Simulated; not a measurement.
# Ni2Se2, PBE +U with spin-orbit coupling: a self-consistent calculation at fixed positions

Program: an electronic-structure code (development build), plane waves with its own PAW datasets. The cell is strained, with displaced atoms. It was generated, and needn't be a real material.

## Input

Lengths are in Å, energies in eV and positions fractional. Keys for the starting density, mixing and convergence are left out.

```yaml
crystal:
  lattice:
    - [1.820645, 3.162452, 0.036419]
    - [-1.814727, 3.159035, 0.01824]
    - [0.026607, 0.046189, 5.325121]
  atoms:
    - { symbol: Ni, position: [0.017322, 0.013736, 0.006551], spin: 2, spin_axis: [0.49891, 0.8666, 0.00998] }
    - { symbol: Ni, position: [0.010564, 0.998897, 0.492947], spin: 2, spin_axis: [0.49891, 0.8666, 0.00998] }
    - { symbol: Se, position: [0.309709, 0.351568, 0.249872] }
    - { symbol: Se, position: [0.655259, 0.68633, 0.75464] }
kpoints:
  mp_grid: { grid: [6, 6, 4], shift: [0.0, 0.0, 0.0] }
magnetization:
  noncollinear: true
  spin_orbit: true
scf:
  occupations: { method: fermi_dirac }
hamiltonian:
  pseudopotentials: { kind: paw_fr }
  xc: pbe
  hubbard:
    projectors: all-electron-ortho-atomic
    sites: [{ species: Ni, l: d, u_eff: 4.53 }]
basis:
  ecutwfc: 420
```

## Result

- Free energy: -22615.8341 eV per cell, -5653.9585 eV per atom (its zero depends on the PAW datasets)
- Energy extrapolated to zero smearing: -22615.8226 eV per cell
- Valence electrons: 68
- k-points at the start of the run: 144
- Spin: spinor wavefunctions
- Total spin moment of the cell: about (0.0, 0.0, 0.0) μB

Electrons near each atom are the smooth valence density's integral over a sphere (radii in Å: Ni 1.38, Se 1.40). The spheres may overlap, only waves up to 11 Å⁻¹ are summed, and the values aren't ionic charges. The spin moments are the program's own, under a smooth weight round each atom that overlaps its neighbours', so an atom can show some of a neighbour's spin and they needn't add up to the total.

| Atom | Electrons | Spin moment (x, y, z), μB |
|---|---|---|
| Ni 1 | 17.74 | -0.73, 0.72, 0.02 |
| Ni 2 | 17.69 | 0.74, -0.73, -0.02 |
| Se 3 | 15.23 | 0.00, 0.00, 0.00 |
| Se 4 | 15.18 | 0.00, 0.00, 0.00 |

Eigenvalues of the Hubbard occupation matrices (spin and orbital together):

- Ni 1 3d: 0.44 0.45 0.97 0.97 0.97 0.98 0.98 0.98 0.99 0.99
- Ni 2 3d: 0.42 0.45 0.97 0.97 0.98 0.98 0.98 0.98 0.99 0.99

Long-wave Fourier components of the smooth valence density, as its integral over the cell times exp(-iG·r), in electrons:

| h k l | d, Å | Re | Im |
|---|---|---|---|
| 0 0 1 | 5.324 | 0.42 | -1.39 |
| 1 1 0 | 3.160 | 15.5 | -3.42 |
| 1 0 0 | 3.154 | 17.3 | -3.60 |
| 0 1 0 | 3.149 | 16.7 | 0.22 |
| 1 1 1 | 2.739 | 16.7 | -3.25 |
| 1 0 1 | 2.734 | -18.3 | -3.41 |
| 0 1 -1 | 2.710 | 17.4 | -1.93 |
| 0 1 1 | 2.710 | -17.7 | 0.04 |
| 1 1 -1 | 2.697 | -17.3 | -0.73 |
| 1 0 -1 | 2.693 | 17.6 | 2.75 |
| 0 0 2 | 2.662 | 5.47 | 0.65 |
| 1 1 2 | 2.054 | 30.0 | -2.97 |
| 1 0 2 | 2.052 | 28.2 | -1.25 |
| 0 1 -2 | 2.033 | 29.4 | -1.65 |

This state isn't known to be the ground state.
